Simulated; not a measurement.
# Al2HgC4, a composed functional: a self-consistent calculation at fixed positions

Program: an electronic-structure code (development build), plane waves with its own PAW datasets. The cell is a known structure type with other elements put in, then strained and with its atoms displaced. It was generated, and needn't be a real material.

## Input

Lengths are in Å, energies in eV and positions fractional. Keys for the starting density, mixing and convergence are left out.

```yaml
crystal:
  lattice:
    - [0.001375, 4.549205, 0.03504]
    - [4.282295, 0.001375, 0.026728]
    - [2.11669, 2.242325, -4.293311]
  atoms:
    - { symbol: Al, position: [0.730614, 0.266999, 0.493342] }
    - { symbol: Hg, position: [0.023948, 0.003529, 0.011669] }
    - { symbol: C, position: [0.40982, 0.453549, 0.737779] }
    - { symbol: C, position: [0.563268, 0.114026, 0.288342] }
    - { symbol: C, position: [0.867178, 0.852375, 0.732164] }
    - { symbol: C, position: [0.123224, 0.627114, 0.267249] }
    - { symbol: Al, position: [0.442578, 0.521106, 0.015018] }
kpoints:
  mp_grid: { grid: [5, 5, 4], shift: [0.0, 0.0, 0.0] }
magnetization:
  spin_polarized: false
scf:
  occupations: { method: cold, width: 0.0111 }
  lower_state_search: "off"
hamiltonian:
  pseudopotentials: { kind: paw }
  xc: { exchange: r2scan, correlation: pbesol }
basis:
  ecutwfc: 500
```

## Result

- Free energy: -15919.9737 eV per cell, -2274.2820 eV per atom (its zero depends on the PAW datasets)
- Energy extrapolated to zero smearing: -15919.9737 eV per cell
- Valence electrons: 42
- k-points at the start of the run: 51
- Spin: not polarised

Electrons near each atom are the smooth valence density's integral over a sphere (radii in Å: Al 1.40, Hg 1.40, C 1.06). The spheres may overlap, only waves up to 11 Å⁻¹ are summed, and the values aren't ionic charges.

| Atom | Electrons |
|---|---|
| Al 1 | 3.36 |
| Hg 2 | 19.22 |
| C 3 | 3.86 |
| C 4 | 3.64 |
| C 5 | 3.56 |
| C 6 | 4.09 |
| Al 7 | 4.05 |

Long-wave Fourier components of the smooth valence density, as its integral over the cell times exp(-iG·r), in electrons:

| h k l | d, Å | Re | Im |
|---|---|---|---|
| 0 0 1 | 4.324 | 13.8 | -1.27 |
| 1 0 0 | 4.051 | 12.4 | -1.90 |
| 1 0 1 | 4.001 | 12.4 | -5.02 |
| 0 1 0 | 3.856 | 12.4 | 0.39 |
| 0 1 1 | 3.819 | 12.0 | -1.22 |
| 1 1 1 | 3.119 | 13.0 | -2.02 |
| 1 -1 0 | 3.117 | 12.6 | -1.86 |
| 1 1 0 | 2.553 | 11.0 | 5.32 |
| 1 -1 -1 | 2.531 | 12.1 | -7.78 |
| 1 -1 1 | 2.526 | 10.0 | 5.56 |
| 1 1 2 | 2.506 | 9.54 | -10.2 |
| 1 0 -1 | 2.452 | 11.2 | -1.14 |
| 1 0 2 | 2.418 | 10.0 | -2.94 |
| 0 1 -1 | 2.405 | 10.3 | 1.58 |

This state isn't known to be the ground state.
